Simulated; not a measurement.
# Pt4Tb2, PBE: a self-consistent calculation at fixed positions

Program: an electronic-structure code (development build), plane waves with its own PAW datasets. The cell is a known structure type with other elements put in, then strained and with its atoms displaced. It was generated, and needn't be a real material.

## Input

Lengths are in Å, energies in eV and positions fractional. Keys for the starting density, mixing and convergence are left out.

```yaml
crystal:
  lattice:
    - [-0.001911, 3.863359, 3.891638]
    - [3.915059, -0.015929, 3.905656]
    - [3.890606, 3.852923, 0.008525]
  atoms:
    - { symbol: Pt, position: [0.622523, 0.636956, 0.607658], spin: 0.0 }
    - { symbol: Pt, position: [0.119891, 0.62365, 0.59811], spin: 0.0 }
    - { symbol: Pt, position: [0.614453, 0.634323, 0.115297], spin: 0.0 }
    - { symbol: Pt, position: [0.605774, 0.13827, 0.650826], spin: 0.0 }
    - { symbol: Tb, position: [0.004725, 0.970472, 0.016029], spin: 6.0 }
    - { symbol: Tb, position: [0.283328, 0.241548, 0.23803], spin: 6.0 }
kpoints:
  mp_grid: { grid: [4, 4, 4], shift: [0.0, 0.5, 0.0] }
magnetization:
  spin_polarized: true
scf:
  occupations: { method: gaussian, width: 0.2845 }
hamiltonian:
  pseudopotentials: { kind: paw }
  xc: pbe
basis:
  ecutwfc: 420
```

## Result

- Free energy: -69985.9111 eV per cell, -11664.3185 eV per atom (its zero depends on the PAW datasets)
- Energy extrapolated to zero smearing: -69985.6430 eV per cell
- Valence electrons: 110
- k-points at the start of the run: 32
- Spin: collinear
- Total spin moment of the cell: about 11.8 μB

Electrons near each atom are the smooth valence density's integral over a sphere (radii in Å: Pt 1.40, Tb 1.40). The spheres may overlap, only waves up to 11 Å⁻¹ are summed, and the values aren't ionic charges. The spin moments are the program's own, from other spheres that don't overlap.

| Atom | Electrons | Spin moment, μB |
|---|---|---|
| Pt 1 | 17.05 | 0.01 |
| Pt 2 | 17.04 | 0.01 |
| Pt 3 | 17.05 | 0.01 |
| Pt 4 | 17.03 | 0.01 |
| Tb 5 | 16.76 | 5.79 |
| Tb 6 | 16.77 | 5.79 |

Long-wave Fourier components of the smooth valence density, as the integral over the cell of the density times exp(-iG·r), in electrons:

| h k l | d, Å | Re | Im |
|---|---|---|---|
| 0 1 0 | 4.510 | -4.48 | 8.63 |
| 1 0 0 | 4.489 | -10.2 | 3.52 |
| 1 1 1 | 4.486 | -2.93 | -5.42 |
| 0 0 1 | 4.473 | -4.65 | 3.14 |
| 0 1 1 | 3.904 | 6.07 | -0.78 |
| 1 1 0 | 3.894 | -1.73 | 4.29 |
| 1 0 1 | 3.866 | -3.23 | -0.21 |
| 1 2 1 | 2.765 | 21.1 | 6.90 |
| 1 -1 0 | 2.756 | 20.8 | -5.23 |
| 1 0 -1 | 2.749 | 20.5 | 0.91 |
| 0 1 -1 | 2.746 | 20.7 | -0.24 |
| 2 1 1 | 2.742 | 21.0 | -4.56 |
| 1 1 2 | 2.738 | 20.3 | -2.56 |
| 0 2 1 | 2.360 | 19.3 | 22.1 |

This state isn't known to be the ground state. An open f shell has many self-consistent states, and a run often ends in a higher one.
